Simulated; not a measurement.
# Se4Al2Cu2, r2SCAN with spin-orbit coupling: a self-consistent calculation at fixed positions

Program: an electronic-structure code (development build), plane waves with its own PAW datasets. The cell is a known structure type with other elements put in, then strained and with its atoms displaced. It was generated, and needn't be a real material.

## Input

Lengths are in Å, energies in eV and positions fractional. Keys for the starting density, mixing and convergence are left out.

```yaml
crystal:
  lattice:
    - [0.033248, 5.489193, 0.088091]
    - [5.429359, 0.033248, -0.072824]
    - [2.802729, 2.674821, -5.418906]
  atoms:
    - { symbol: Se, position: [0.372039, 0.411098, 0.748074] }
    - { symbol: Se, position: [0.602289, 0.120634, 0.2501] }
    - { symbol: Se, position: [0.856222, 0.843099, 0.752524] }
    - { symbol: Se, position: [0.159327, 0.630389, 0.249734] }
    - { symbol: Al, position: [0.513938, 0.493779, 0.991017] }
    - { symbol: Al, position: [0.2575, 0.744741, 0.51002] }
    - { symbol: Cu, position: [0.991496, 0.993117, 0.997835] }
    - { symbol: Cu, position: [0.762133, 0.24622, 0.493569] }
kpoints:
  mp_grid: { grid: [4, 4, 4], shift: [0.0, 0.5, 0.0] }
magnetization:
  noncollinear: true
  spin_orbit: true
scf:
  occupations: { method: gaussian, width: 0.0108 }
hamiltonian:
  pseudopotentials: { kind: paw_fr }
  xc: r2scan
basis:
  ecutwfc: 500
```

## Result

- Free energy: -36243.6652 eV per cell, -4530.4582 eV per atom (its zero depends on the PAW datasets)
- Energy extrapolated to zero smearing: -36243.6652 eV per cell
- Valence electrons: 108
- k-points at the start of the run: 32
- Spin: spinor wavefunctions, with every site's spin moment under 0.01 μB

Electrons near each atom are the smooth valence density's integral over a sphere (radii in Å: Se 1.40, Al 1.40, Cu 1.40). The spheres may overlap, only waves up to 11 Å⁻¹ are summed, and the values aren't ionic charges.

| Atom | Electrons |
|---|---|
| Se 1 | 15.48 |
| Se 2 | 15.42 |
| Se 3 | 15.45 |
| Se 4 | 15.34 |
| Al 5 | 2.75 |
| Al 6 | 2.73 |
| Cu 7 | 18.53 |
| Cu 8 | 18.57 |

Long-wave Fourier components of the smooth valence density, as the integral over the cell of the density times exp(-iG·r), in electrons:

| h k l | d, Å | Re | Im |
|---|---|---|---|
| 0 0 1 | 5.423 | 0.08 | -0.29 |
| 1 0 0 | 4.961 | 12.1 | 14.1 |
| 0 1 1 | 4.907 | 11.0 | 11.9 |
| 1 0 1 | 4.834 | 11.1 | -11.5 |
| 0 1 0 | 4.802 | 12.4 | -10.1 |
| 1 1 1 | 3.884 | 0.15 | -0.22 |
| 1 -1 0 | 3.834 | -0.04 | 4.57 |
| 1 -1 -1 | 3.194 | 32.2 | -47.2 |
| 1 1 0 | 3.163 | 30.6 | 44.6 |
| 1 1 2 | 3.152 | 31.1 | -41.8 |
| 1 -1 1 | 3.071 | 29.4 | 43.1 |
| 1 0 -1 | 3.065 | 16.2 | -15.4 |
| 0 1 2 | 3.047 | 18.2 | -16.6 |
| 1 0 2 | 2.975 | 17.2 | 17.7 |

This state isn't known to be the ground state.
